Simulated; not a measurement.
# TiNaS2, PBE: a self-consistent calculation at fixed positions

Program: an electronic-structure code (development build), plane waves with its own PAW datasets. The cell is strained, with displaced atoms. It was generated, and needn't be a real material.

## Input

Lengths are in Å, energies in eV and positions fractional. Keys for the starting density, mixing and convergence are left out.

```yaml
crystal:
  lattice:
    - [1.668723, 3.014266, 0.004449]
    - [-1.739385, 3.055062, 0.010016]
    - [-1.726838, 1.048464, 6.925245]
  atoms:
    - { symbol: Ti, position: [0.021237, 0.963385, 0.001326], spin: 1, spin_axis: [1.0, 0.0, 0.0] }
    - { symbol: Na, position: [0.499588, 0.017962, 0.485092] }
    - { symbol: S, position: [0.279656, 0.444512, 0.836208] }
    - { symbol: S, position: [0.747081, 0.515707, 0.192801] }
kpoints:
  mp_grid: { grid: [6, 6, 3], shift: [0.5, 0.5, 0.0] }
magnetization:
  noncollinear: true
  spin_orbit: false
  spin_spiral: { q: [0.0, 0.0, 0.0] }
scf:
  occupations: { method: fermi_dirac, width: 0.1442 }
hamiltonian:
  pseudopotentials: { kind: paw }
  xc: pbe
basis:
  ecutwfc: 420
```

## Result

- Free energy: -5794.8606 eV per cell, -1448.7151 eV per atom (its zero depends on the PAW datasets)
- Energy extrapolated to zero smearing: -5794.7758 eV per cell
- Valence electrons: 33
- k-points at the start of the run: 54
- Spin: spinor wavefunctions, with every site's spin moment under 0.01 μB

Electrons near each atom are the smooth valence density's integral over a sphere (radii in Å: Ti 1.40, Na 1.40, S 1.32). The spheres may overlap, only waves up to 11 Å⁻¹ are summed, and the values aren't ionic charges.

| Atom | Electrons |
|---|---|
| Ti 1 | 11.48 |
| Na 2 | 8.26 |
| S 3 | 5.64 |
| S 4 | 5.56 |

Long-wave Fourier components of the smooth valence density, as its integral over the cell times exp(-iG·r), in electrons:

| h k l | d, Å | Re | Im |
|---|---|---|---|
| 0 0 1 | 6.920 | 6.99 | -1.29 |
| 0 0 2 | 3.460 | 10.8 | 1.95 |
| 1 1 0 | 3.000 | 0.04 | 1.42 |
| 0 1 1 | 2.973 | -0.74 | 1.71 |
| 1 1 1 | 2.916 | 8.85 | 0.79 |
| 1 0 0 | 2.912 | -0.01 | -0.93 |
| 0 1 0 | 2.879 | 8.55 | 0.28 |
| 1 0 -1 | 2.830 | 8.85 | -1.52 |
| 1 1 -1 | 2.614 | 16.0 | -0.12 |
| 0 1 2 | 2.604 | 15.7 | 1.65 |
| 1 0 1 | 2.559 | 15.7 | -0.89 |
| 1 1 2 | 2.455 | -2.38 | 0.38 |
| 0 1 -1 | 2.427 | -2.09 | 2.24 |
| 1 0 -2 | 2.401 | -2.28 | 0.16 |

This state isn't known to be the ground state.
